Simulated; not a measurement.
# V2As2, LDA +U: a self-consistent calculation at fixed positions

Program: an electronic-structure code (development build), plane waves with its own PAW datasets. The cell is a known structure type with other elements put in, at an estimated volume. It was generated, and needn't be a real material.

## Input

Lengths are in Å, energies in eV and positions fractional. Keys for the starting density, mixing and convergence are left out.

```yaml
crystal:
  lattice:
    - [5.23084377, 2.61542188, 2.61542188]
    - [2.61542188, 5.23084377, 2.61542188]
    - [2.61542188, 2.61542188, 5.23084377]
  atoms:
    - { symbol: V, position: [0.0, 0.0, 0.0], spin: 2.0 }
    - { symbol: V, position: [0.5, 0.5, 0.5], spin: 2.0 }
    - { symbol: As, position: [0.25, 0.25, 0.25] }
    - { symbol: As, position: [0.75, 0.75, 0.75] }
kpoints:
  mp_grid: { grid: [6, 6, 6], shift: [0.5, 0.5, 0.5] }
magnetization:
  spin_polarized: true
scf:
  occupations: { method: fermi_dirac, width: 0.0109 }
hamiltonian:
  pseudopotentials: { kind: paw }
  xc: lda
  hubbard:
    projectors: all-electron-ortho-atomic
    sites: [{ species: V, l: d, u_eff: 5.88 }]
basis:
  ecutwfc: 420
```

## Result

- Free energy: -15260.4706 eV per cell, -3815.1177 eV per atom (its zero depends on the PAW datasets)
- Energy extrapolated to zero smearing: -15260.4703 eV per cell
- Valence electrons: 56
- k-points at the start of the run: 108 (the crystal's symmetry wasn't imposed)
- Spin: collinear
- Total spin moment of the cell: about 0.8 μB

Electrons near each atom are the smooth valence density's integral over a sphere (radii in Å: V 1.40, As 1.40). The spheres may overlap, only waves up to 11 Å⁻¹ are summed, and the values aren't ionic charges. The spin moments are the program's own, from other spheres that don't overlap.

| Atom | Electrons | Spin moment, μB |
|---|---|---|
| V 1 | 12.05 | 2.69 |
| V 2 | 11.98 | -2.36 |
| As 3 | 14.31 | 0.10 |
| As 4 | 14.31 | 0.10 |

Long-wave Fourier components of the smooth valence density, as the integral over the cell of the density times exp(-iG·r), in electrons:

| h k l | d, Å | Re | Im |
|---|---|---|---|
| 1 1 1 | 6.040 | 0.04 | 0.00 |
| 0 0 1 | 3.154 | 0.06 | 0.00 |
| 0 1 0 | 3.154 | 0.04 | 0.00 |
| 1 0 0 | 3.154 | 0.04 | 0.00 |
| 0 1 1 | 3.020 | -3.56 | 0.00 |
| 1 0 1 | 3.020 | -3.56 | 0.00 |
| 1 1 0 | 3.020 | -3.53 | 0.00 |
| 2 2 2 | 3.020 | -3.55 | 0.00 |
| 1 1 2 | 2.615 | 33.1 | 0.00 |
| 1 2 1 | 2.615 | 33.3 | 0.00 |
| 2 1 1 | 2.615 | 33.3 | 0.00 |
| 1 2 2 | 2.400 | 0.13 | 0.00 |
| 2 1 2 | 2.400 | 0.13 | 0.00 |
| 2 2 1 | 2.400 | 0.02 | 0.00 |

This state isn't known to be the ground state.
